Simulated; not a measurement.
# La2Cu2Ge2, HSE06: a self-consistent calculation at fixed positions

Program: an electronic-structure code (development build), plane waves with its own PAW datasets. The cell is a known structure type with other elements put in, then strained and with its atoms displaced. It was generated, and needn't be a real material.

## Input

Lengths are in Å, energies in eV and positions fractional. Keys for the starting density, mixing and convergence are left out.

```yaml
crystal:
  lattice:
    - [2.128501, 3.684687, 0.001545]
    - [-2.12958, 3.68531, -0.000489]
    - [0.00345, 0.001034, 7.220893]
  atoms:
    - { symbol: La, position: [0.968816, 0.018082, 0.266988] }
    - { symbol: La, position: [0.025544, 0.978718, 0.750799] }
    - { symbol: Cu, position: [0.341553, 0.33105, 0.99223], spin: 1.0 }
    - { symbol: Cu, position: [0.665642, 0.661155, 0.492022], spin: 1.0 }
    - { symbol: Ge, position: [0.356662, 0.313622, 0.46666] }
    - { symbol: Ge, position: [0.655686, 0.674947, 0.95354] }
kpoints:
  mp_grid: { grid: [3, 3, 2], shift: [0, 0, 0] }
magnetization:
  spin_polarized: true
scf:
  occupations: { method: fermi_dirac }
hamiltonian:
  pseudopotentials: { kind: paw }
  xc: hse06
basis:
  ecutwfc: 420
```

## Result

The hybrid ran on the mesh above. Its free energy and density were then corrected to a 5×5×3 mesh, by adding the change that a PBE run showed between the two meshes.

- Free energy: -34352.0323 eV per cell, -5725.3387 eV per atom (its zero depends on the PAW datasets)
- Valence electrons: 88
- k-points at the start of the run: 10
- Spin: collinear, with every site's spin moment under 0.01 μB

Electrons near each atom are the smooth valence density's integral over a sphere (radii in Å: La 1.40, Cu 1.40, Ge 1.40). The spheres may overlap, only waves up to 11 Å⁻¹ are summed, and the values aren't ionic charges.

| Atom | Electrons |
|---|---|
| La 1 | 8.33 |
| La 2 | 8.36 |
| Cu 3 | 18.82 |
| Cu 4 | 18.89 |
| Ge 5 | 13.42 |
| Ge 6 | 13.34 |

Long-wave Fourier components of the smooth valence density, as the integral over the cell of the density times exp(-iG·r), in electrons:

| h k l | d, Å | Re | Im |
|---|---|---|---|
| 0 0 1 | 7.221 | -1.16 | 1.08 |
| 0 1 0 | 3.687 | -14.5 | -0.63 |
| 1 0 0 | 3.687 | -18.8 | 1.05 |
| 1 1 0 | 3.685 | -14.4 | 0.32 |
| 0 0 2 | 3.610 | 39.5 | 14.7 |
| 0 1 -1 | 3.285 | 4.12 | -7.60 |
| 1 0 1 | 3.285 | -1.57 | -10.2 |
| 0 1 1 | 3.283 | -4.87 | -8.51 |
| 1 1 1 | 3.283 | 3.23 | 9.08 |
| 1 0 -1 | 3.282 | 0.99 | -9.68 |
| 1 1 -1 | 3.282 | -4.14 | 9.80 |
| 1 0 2 | 2.581 | -30.4 | -5.78 |
| 0 1 -2 | 2.581 | -25.0 | 3.05 |
| 1 1 2 | 2.579 | -24.7 | -4.24 |

This state isn't known to be the ground state.
